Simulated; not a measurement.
# Se6Gd2Ba2Au2, PBE: a self-consistent calculation at fixed positions

Program: an electronic-structure code (development build), plane waves with its own PAW datasets. The cell is strained, with displaced atoms. It was generated, and needn't be a real material.

## Input

Lengths are in Å, energies in eV and positions fractional. Keys for the starting density, mixing and convergence are left out.

```yaml
crystal:
  lattice:
    - [4.219316, -0.001052, 0.001393]
    - [2.111411, -7.044807, -0.001804]
    - [-0.003525, -0.003797, -10.670531]
  atoms:
    - { symbol: Se, position: [0.425533, 0.278102, 0.939056] }
    - { symbol: Se, position: [0.616043, 0.721603, 0.443362] }
    - { symbol: Se, position: [0.597738, 0.687462, 0.052384] }
    - { symbol: Se, position: [0.291548, 0.287379, 0.542702] }
    - { symbol: Gd, position: [0.052856, 0.993455, 0.99473] }
    - { symbol: Gd, position: [0.063723, 0.010048, 0.496726] }
    - { symbol: Ba, position: [0.675587, 0.529874, 0.715424] }
    - { symbol: Ba, position: [0.325372, 0.422938, 0.241509] }
    - { symbol: Se, position: [0.041095, 0.826244, 0.750229] }
    - { symbol: Se, position: [0.878895, 0.122965, 0.234142] }
    - { symbol: Au, position: [0.443565, 0.107827, 0.72936] }
    - { symbol: Au, position: [0.524664, 0.948368, 0.254595] }
kpoints:
  mp_grid: { grid: [5, 3, 2], shift: [0.0, 0.5, 0.0] }
magnetization:
  spin_polarized: false
scf:
  occupations: { method: fermi_dirac }
  lower_state_search: "off"
hamiltonian:
  pseudopotentials: { kind: paw }
  xc: pbe
basis:
  ecutwfc: 420
```

## Result

- Free energy: -89677.5182 eV per cell, -7473.1265 eV per atom (its zero depends on the PAW datasets)
- Energy extrapolated to zero smearing: -89676.6421 eV per cell
- Valence electrons: 190
- k-points at the start of the run: 16
- Spin: not polarised

Electrons near each atom are the smooth valence density's integral over a sphere (radii in Å: Se 1.40, Gd 1.40, Ba 1.40, Au 1.40). The spheres may overlap, only waves up to 11 Å⁻¹ are summed, and the values aren't ionic charges.

| Atom | Electrons |
|---|---|
| Se 1 | 15.06 |
| Se 2 | 15.10 |
| Se 3 | 14.98 |
| Se 4 | 15.30 |
| Gd 5 | 15.82 |
| Gd 6 | 15.94 |
| Ba 7 | 7.40 |
| Ba 8 | 7.44 |
| Se 9 | 15.10 |
| Se 10 | 15.54 |
| Au 11 | 17.92 |
| Au 12 | 18.06 |

Long-wave Fourier components of the smooth valence density, as its integral over the cell times exp(-iG·r), in electrons:

| h k l | d, Å | Re | Im |
|---|---|---|---|
| 0 0 1 | 10.671 | -3.19 | -0.52 |
| 0 1 0 | 7.044 | 49.9 | -5.69 |
| 0 1 1 | 5.881 | 4.50 | -5.03 |
| 0 1 -1 | 5.877 | -8.26 | 6.97 |
| 0 0 2 | 5.335 | 1.08 | -4.82 |
| 0 1 2 | 4.255 | -16.8 | 3.84 |
| 0 1 -2 | 4.252 | -11.0 | 0.27 |
| 1 1 0 | 4.043 | -5.51 | -2.95 |
| 1 0 0 | 4.041 | -21.5 | -8.78 |
| 1 1 -1 | 3.781 | 34.8 | 9.51 |
| 1 0 -1 | 3.780 | -25.0 | 0.81 |
| 1 1 1 | 3.780 | -5.66 | 3.67 |
| 1 0 1 | 3.778 | 16.1 | 12.1 |
| 0 0 3 | 3.557 | 1.99 | 0.70 |

This state isn't known to be the ground state.
